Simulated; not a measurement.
# ZnZr, r2SCAN: a self-consistent calculation at fixed positions

Program: an electronic-structure code (development build), plane waves with its own PAW datasets. The cell is a crystal's, with a point defect. It was generated, and needn't be a real material.

## Input

Lengths are in Å, energies in eV and positions fractional. Keys for the starting density, mixing and convergence are left out.

```yaml
crystal:
  lattice:
    - [3.204446, 0.014038, 0.067668]
    - [0.014038, 3.298603, 0.087375]
    - [0.067668, 0.087375, 3.307753]
  atoms:
    - { symbol: Zn, position: [0.391074, 0.49489, 0.358851] }
    - { symbol: Zr, position: [0.973647, 0.928081, 0.00251] }
kpoints:
  mp_grid: { grid: [6, 6, 5], shift: [0.5, 0.0, 0.0] }
magnetization:
  spin_polarized: false
scf:
  occupations: { method: fermi_dirac, width: 0.0194 }
  lower_state_search: "off"
hamiltonian:
  pseudopotentials: { kind: paw }
  xc: r2scan
basis:
  ecutwfc: 500
```

## Result

- Free energy: -7520.1269 eV per cell, -3760.0635 eV per atom (its zero depends on the PAW datasets)
- Energy extrapolated to zero smearing: -7520.1269 eV per cell
- Valence electrons: 24
- k-points at the start of the run: 90
- Spin: not polarised

Electrons near each atom are the smooth valence density's integral over a sphere (radii in Å: Zn 1.40, Zr 1.40). The spheres may overlap, only waves up to 11 Å⁻¹ are summed, and the values aren't ionic charges.

| Atom | Electrons |
|---|---|
| Zn 1 | 11.84 |
| Zr 2 | 10.24 |

Long-wave Fourier components of the smooth valence density, as its integral over the cell times exp(-iG·r), in electrons:

| h k l | d, Å | Re | Im |
|---|---|---|---|
| 0 0 1 | 3.302 | 0.97 | -7.10 |
| 0 1 0 | 3.295 | -3.02 | 2.63 |
| 1 0 0 | 3.202 | -0.51 | -4.55 |
| 0 1 1 | 2.396 | 8.33 | 7.62 |
| 1 0 1 | 2.348 | 4.07 | 7.83 |
| 1 1 0 | 2.305 | 8.64 | 6.96 |
| 1 -1 0 | 2.288 | 9.40 | 3.18 |
| 0 1 -1 | 2.273 | 8.12 | -3.53 |
| 1 0 -1 | 2.253 | 10.7 | -0.71 |
| 1 1 1 | 1.952 | 2.68 | -4.41 |
| 1 -1 -1 | 1.887 | -3.12 | 0.64 |
| 1 -1 1 | 1.875 | 2.54 | -6.67 |
| 1 1 -1 | 1.833 | -3.59 | 2.53 |
| 0 0 2 | 1.651 | 1.01 | 5.11 |

This state isn't known to be the ground state.
